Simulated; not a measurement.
# Na2As4In2K4, LDA: a self-consistent calculation at fixed positions

Program: an electronic-structure code (development build), plane waves with its own PAW datasets. The cell is strained, with displaced atoms. It was generated, and needn't be a real material.

## Input

Lengths are in Å, energies in eV and positions fractional. Keys for the starting density, mixing and convergence are left out.

```yaml
crystal:
  lattice:
    - [0.010423, 0.028544, 7.002813]
    - [6.970964, -0.001152, 0.010405]
    - [3.478971, 7.852668, -3.464036]
  atoms:
    - { symbol: Na, position: [0.283207, 0.006738, 0.011438] }
    - { symbol: Na, position: [0.747703, 0.972649, 0.015841] }
    - { symbol: As, position: [0.594772, 0.597208, 0.195849] }
    - { symbol: As, position: [0.380959, 0.397651, 0.795308] }
    - { symbol: As, position: [0.918738, 0.829412, 0.803171] }
    - { symbol: As, position: [0.098633, 0.201565, 0.212864] }
    - { symbol: In, position: [0.725471, 0.509582, 0.983452] }
    - { symbol: In, position: [0.233961, 0.509124, 0.987664] }
    - { symbol: K, position: [0.816614, 0.428723, 0.625026] }
    - { symbol: K, position: [0.15492, 0.619556, 0.318195] }
    - { symbol: K, position: [0.645824, 0.079393, 0.332814] }
    - { symbol: K, position: [0.331641, 0.931915, 0.650719] }
kpoints:
  mp_grid: { grid: [3, 3, 3], shift: [0.5, 0.0, 0.5] }
magnetization:
  spin_polarized: false
scf:
  occupations: { method: fermi_dirac }
  lower_state_search: "off"
hamiltonian:
  pseudopotentials: { kind: paw }
  xc: lda
basis:
  ecutwfc: 420
```

## Result

- Free energy: -38932.5385 eV per cell, -3244.3782 eV per atom (its zero depends on the PAW datasets)
- Energy extrapolated to zero smearing: -38932.5363 eV per cell
- Valence electrons: 140
- k-points at the start of the run: 14
- Spin: not polarised

Electrons near each atom are the smooth valence density's integral over a sphere (radii in Å: Na 1.40, As 1.40, In 1.40, K 1.40). The spheres may overlap, only waves up to 11 Å⁻¹ are summed, and the values aren't ionic charges.

| Atom | Electrons |
|---|---|
| Na 1 | 8.30 |
| Na 2 | 8.28 |
| As 3 | 14.00 |
| As 4 | 13.98 |
| As 5 | 13.94 |
| As 6 | 13.91 |
| In 7 | 11.43 |
| In 8 | 11.49 |
| K 9 | 7.80 |
| K 10 | 7.82 |
| K 11 | 7.82 |
| K 12 | 7.81 |

Long-wave Fourier components of the smooth valence density, as the integral over the cell of the density times exp(-iG·r), in electrons:

| h k l | d, Å | Re | Im |
|---|---|---|---|
| 0 0 1 | 7.867 | 39.4 | -1.57 |
| 1 0 0 | 6.417 | -1.62 | -2.76 |
| 1 0 -1 | 6.378 | -4.03 | -1.88 |
| 0 1 0 | 6.374 | -16.6 | 2.38 |
| 0 1 1 | 6.373 | -17.7 | 2.63 |
| 1 1 0 | 4.948 | -0.50 | 1.26 |
| 1 -1 -1 | 4.933 | 3.59 | -0.25 |
| 1 0 1 | 4.215 | -0.01 | -0.10 |
| 1 1 1 | 4.199 | -24.9 | 4.99 |
| 0 1 -1 | 4.192 | -0.77 | 4.23 |
| 1 -1 0 | 4.191 | 22.7 | -1.47 |
| 0 1 2 | 4.190 | -1.78 | 1.12 |
| 1 0 -2 | 4.182 | -5.30 | 2.41 |
| 1 1 -1 | 4.178 | 22.2 | 1.94 |

This state isn't known to be the ground state.
